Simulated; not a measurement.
# O, a composed functional: a self-consistent calculation at fixed positions

Program: an electronic-structure code (development build), plane waves with its own PAW datasets. The system is an isolated atom, molecule or cluster in a periodic box.

## Input

Lengths are in Å, energies in eV and positions fractional. Keys for the starting density, mixing and convergence are left out.

```yaml
crystal:
  lattice:
    - [11.793597, 0.0, 0.0]
    - [0.0, 11.529502, 0.0]
    - [0.0, 0.0, 8.869533]
  atoms:
    - { symbol: O, position: [0.866284, 0.055893, 0.493591] }
kpoints:
  mp_grid: { grid: [1, 1, 1], shift: [0.0, 0.0, 0.0] }
magnetization:
  spin_polarized: false
scf:
  occupations: { method: fermi_dirac }
  lower_state_search: "off"
hamiltonian:
  pseudopotentials: { kind: paw }
  xc: { exchange: rpbe, correlation: none }
basis:
  ecutwfc: 420
```

## Result

- Free energy: -555.8179 eV per cell, -555.8179 eV per atom (its zero depends on the PAW datasets)
- Energy extrapolated to zero smearing: -555.6270 eV per cell
- Valence electrons: 6
- k-points at the start of the run: 1
- Spin: not polarised

Electrons near each atom are the smooth valence density's integral over a sphere (radii in Å: O 0.95). The spheres may overlap, only waves up to 11 Å⁻¹ are summed, and the values aren't ionic charges.

| Atom | Electrons |
|---|---|
| O 1 | 4.97 |

Long-wave Fourier components of the smooth valence density, as its integral over the cell times exp(-iG·r), in electrons:

| h k l | d, Å | Re | Im |
|---|---|---|---|
| 1 0 0 | 11.794 | 3.90 | 4.35 |
| 0 1 0 | 11.530 | 5.48 | -2.01 |
| 0 0 1 | 8.870 | -5.72 | -0.23 |
| 1 1 0 | 8.244 | 5.02 | 2.67 |
| 1 -1 0 | 8.244 | 2.11 | 5.28 |
| 1 0 1 | 7.089 | -3.55 | -4.30 |
| 1 0 -1 | 7.089 | -3.89 | -4.00 |
| 0 1 1 | 7.030 | -5.31 | 1.71 |
| 0 1 -1 | 7.030 | -5.15 | 2.13 |
| 1 1 1 | 6.039 | -4.69 | -2.74 |
| 1 1 -1 | 6.039 | -4.90 | -2.36 |
| 1 -1 1 | 6.039 | -1.81 | -5.13 |
| 1 -1 -1 | 6.039 | -2.22 | -4.96 |
| 2 0 0 | 5.897 | -0.59 | 5.38 |

This state isn't known to be the ground state.
